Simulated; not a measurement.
# Ni10Ce2, PBE +U: a self-consistent calculation at fixed positions

Program: an electronic-structure code (development build), plane waves with its own PAW datasets. The cell is a known structure type with other elements put in, at an estimated volume. It was generated, and needn't be a real material.

## Input

Lengths are in Å, energies in eV and positions fractional. Keys for the starting density, mixing and convergence are left out.

```yaml
crystal:
  lattice:
    - [2.48050529, 4.29635825, 0.0]
    - [-4.96101058, 8.5927165, 0.0]
    - [0.0, 0.0, 3.96401765]
  atoms:
    - { symbol: Ni, position: [0.5, 0.25, 0.5], spin: 2.0 }
    - { symbol: Ni, position: [0.5, 0.75, 0.5], spin: 2.0 }
    - { symbol: Ni, position: [0.5, 0.0, 0.5], spin: 2.0 }
    - { symbol: Ni, position: [0.5, 0.5, 0.5], spin: 2.0 }
    - { symbol: Ni, position: [0.0, 0.25, 0.5], spin: 2.0 }
    - { symbol: Ni, position: [0.0, 0.75, 0.5], spin: 2.0 }
    - { symbol: Ce, position: [0.0, 0.0, 0.0], spin: 1.0 }
    - { symbol: Ce, position: [0.0, 0.5, 0.0], spin: 1.0 }
    - { symbol: Ni, position: [0.3333, 0.1667, 0.0], spin: 2.0 }
    - { symbol: Ni, position: [0.3333, 0.6667, 0.0], spin: 2.0 }
    - { symbol: Ni, position: [0.6666, 0.33335, 0.0], spin: 2.0 }
    - { symbol: Ni, position: [0.6666, 0.83335, 0.0], spin: 2.0 }
kpoints:
  mp_grid: { grid: [4, 2, 5], shift: [0.0, 0.5, 0.5] }
magnetization:
  spin_polarized: true
scf:
  occupations: { method: fermi_dirac }
hamiltonian:
  pseudopotentials: { kind: paw }
  xc: pbe
  hubbard:
    projectors: all-electron-ortho-atomic
    sites: [{ species: Ni, l: d, u_eff: 3.58 }]
basis:
  ecutwfc: 420
```

## Result

- Free energy: -71535.4283 eV per cell, -5961.2857 eV per atom (its zero depends on the PAW datasets)
- Energy extrapolated to zero smearing: -71535.2356 eV per cell
- Valence electrons: 204
- k-points at the start of the run: 12
- Spin: collinear

Electrons near each atom are the smooth valence density's integral over a sphere (radii in Å: Ni 1.38, Ce 1.40). The spheres may overlap, only waves up to 11 Å⁻¹ are summed, and the values aren't ionic charges. The spin moments are the program's own, from other spheres that don't overlap.

| Atom | Electrons | Spin moment, μB |
|---|---|---|
| Ni 1 | 17.86 | 0.59 |
| Ni 2 | 17.86 | 0.59 |
| Ni 3 | 17.86 | 0.59 |
| Ni 4 | 17.86 | 0.59 |
| Ni 5 | 17.86 | 0.59 |
| Ni 6 | 17.86 | 0.59 |
| Ce 7 | 9.34 | -0.47 |
| Ce 8 | 9.34 | -0.47 |
| Ni 9 | 17.96 | 0.15 |
| Ni 10 | 17.96 | 0.15 |
| Ni 11 | 17.96 | 0.15 |
| Ni 12 | 17.96 | 0.15 |

Long-wave Fourier components of the smooth valence density, as its integral over the cell times exp(-iG·r), in electrons:

| h k l | d, Å | Re | Im |
|---|---|---|---|
| 0 2 0 | 4.296 | -48.0 | 0.01 |
| 1 0 0 | 4.296 | -48.0 | -0.01 |
| 1 2 0 | 4.296 | -48.0 | 0.00 |
| 0 0 1 | 3.964 | -16.9 | 0.00 |
| 0 2 1 | 2.913 | 8.57 | 0.01 |
| 0 2 -1 | 2.913 | 8.57 | 0.01 |
| 1 0 1 | 2.913 | 8.56 | -0.01 |
| 1 0 -1 | 2.913 | 8.56 | -0.01 |
| 1 2 1 | 2.913 | 8.58 | 0.00 |
| 1 2 -1 | 2.913 | 8.58 | 0.00 |
| 1 -2 0 | 2.481 | 30.5 | 0.03 |
| 1 4 0 | 2.481 | 30.5 | -0.02 |
| 2 2 0 | 2.481 | 30.5 | 0.02 |
| 0 4 0 | 2.148 | 48.2 | 0.01 |

This state isn't known to be the ground state. An open f shell has many self-consistent states, and a run often ends in a higher one.
